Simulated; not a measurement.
# SrVO3, r2SCAN +U: a self-consistent calculation at fixed positions

Program: an electronic-structure code (development build), plane waves with its own PAW datasets. The cell matches entry 1512117 of the Crystallography Open Database, at 0.999 times its volume per atom.

## Input

Lengths are in Å, energies in eV and positions fractional. Keys for the starting density, mixing and convergence are left out.

```yaml
crystal:
  lattice:
    - [3.839862, 0.0, 0.0]
    - [0.0, 3.839862, 0.0]
    - [0.0, 0.0, 3.839862]
  atoms:
    - { symbol: Sr, position: [0.5, 0.5, 0.5] }
    - { symbol: V, position: [0.0, 0.0, 0.0] }
    - { symbol: O, position: [0.5, 0.0, 0.0] }
    - { symbol: O, position: [0.0, 0.5, 0.0] }
    - { symbol: O, position: [0.0, 0.0, 0.5] }
kpoints:
  mp_grid: { grid: [5, 5, 5], shift: [0.5, 0.5, 0.5] }
magnetization:
  spin_polarized: false
scf:
  occupations: { method: fermi_dirac }
  lower_state_search: "off"
hamiltonian:
  pseudopotentials: { kind: paw }
  xc: r2scan
  hubbard:
    projectors: all-electron-ortho-atomic
    sites: [{ species: V, l: d, u: 2.47, j: 0.91 }]
basis:
  ecutwfc: 500
```

## Result

- Free energy: -8183.6168 eV per cell, -1636.7234 eV per atom (its zero depends on the PAW datasets)
- Energy extrapolated to zero smearing: -8183.6044 eV per cell
- Valence electrons: 41
- k-points at the start of the run: 10
- Spin: not polarised

Electrons near each atom are the smooth valence density's integral over a sphere (radii in Å: Sr 1.40, V 1.40, O 0.95). The spheres may overlap, only waves up to 11 Å⁻¹ are summed, and the values aren't ionic charges.

| Atom | Electrons |
|---|---|
| Sr 1 | 8.08 |
| V 2 | 13.47 |
| O 3 | 5.78 |
| O 4 | 5.78 |
| O 5 | 5.78 |

Eigenvalues of the Hubbard occupation matrices (for one spin):

- V 2 3d: 0.30 0.30 0.35 0.35 0.35

Long-wave Fourier components of the smooth valence density, as its integral over the cell times exp(-iG·r), in electrons:

| h k l | d, Å | Re | Im |
|---|---|---|---|
| 0 0 1 | 3.840 | 8.62 | 0.00 |
| 0 1 0 | 3.840 | 8.62 | 0.00 |
| 1 0 0 | 3.840 | 8.62 | 0.00 |
| 0 1 1 | 2.715 | 7.41 | 0.00 |
| 0 1 -1 | 2.715 | 7.41 | 0.00 |
| 1 0 1 | 2.715 | 7.41 | 0.00 |
| 1 0 -1 | 2.715 | 7.41 | 0.00 |
| 1 1 0 | 2.715 | 7.41 | 0.00 |
| 1 -1 0 | 2.715 | 7.41 | 0.00 |
| 1 1 1 | 2.217 | -7.06 | 0.00 |
| 1 1 -1 | 2.217 | -7.06 | 0.00 |
| 1 -1 1 | 2.217 | -7.06 | 0.00 |
| 1 -1 -1 | 2.217 | -7.06 | 0.00 |
| 0 0 2 | 1.920 | 16.0 | 0.00 |

This state isn't known to be the ground state.
